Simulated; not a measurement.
# O, RPBE: a self-consistent calculation at fixed positions

Program: an electronic-structure code (development build), plane waves with its own PAW datasets. The system is an isolated atom, molecule or cluster in a periodic box.

## Input

Lengths are in Å, energies in eV and positions fractional. Keys for the starting density, mixing and convergence are left out.

```yaml
crystal:
  lattice:
    - [11.638681, 0.0, 0.0]
    - [0.0, 10.322864, 0.0]
    - [0.0, 0.0, 11.247929]
  atoms:
    - { symbol: O, position: [0.532421, 0.277749, 0.672352] }
kpoints:
  mp_grid: { grid: [1, 1, 1], shift: [0.0, 0.0, 0.0] }
magnetization:
  spin_polarized: false
scf:
  occupations: { method: fermi_dirac, width: 0.0174 }
  lower_state_search: "off"
hamiltonian:
  pseudopotentials: { kind: paw }
  xc: rpbe
basis:
  ecutwfc: 420
```

## Result

- Free energy: -562.1469 eV per cell, -562.1469 eV per atom (its zero depends on the PAW datasets)
- Energy extrapolated to zero smearing: -562.1136 eV per cell
- Valence electrons: 6
- k-points at the start of the run: 1
- Spin: not polarised

Electrons near each atom are the smooth valence density's integral over a sphere (radii in Å: O 0.95). The spheres may overlap, only waves up to 11 Å⁻¹ are summed, and the values aren't ionic charges.

| Atom | Electrons |
|---|---|
| O 1 | 5.00 |

Long-wave Fourier components of the smooth valence density, as its integral over the cell times exp(-iG·r), in electrons:

| h k l | d, Å | Re | Im |
|---|---|---|---|
| 1 0 0 | 11.639 | -5.72 | 1.18 |
| 0 0 1 | 11.248 | -2.73 | 5.15 |
| 0 1 0 | 10.323 | -1.01 | -5.71 |
| 1 0 1 | 8.088 | 1.59 | -5.45 |
| 1 0 -1 | 8.088 | 3.62 | 4.38 |
| 1 1 0 | 7.723 | 2.09 | 5.26 |
| 1 -1 0 | 7.723 | -0.17 | -5.65 |
| 0 1 1 | 7.605 | 5.37 | 1.74 |
| 0 1 -1 | 7.605 | -4.45 | 3.47 |
| 1 1 1 | 6.367 | -5.47 | -0.60 |
| 1 1 -1 | 6.367 | 3.56 | -4.19 |
| 1 -1 1 | 6.367 | 4.93 | 2.43 |
| 1 -1 -1 | 6.367 | -4.78 | 2.72 |
| 2 0 0 | 5.819 | 4.97 | -2.14 |

This state isn't known to be the ground state.
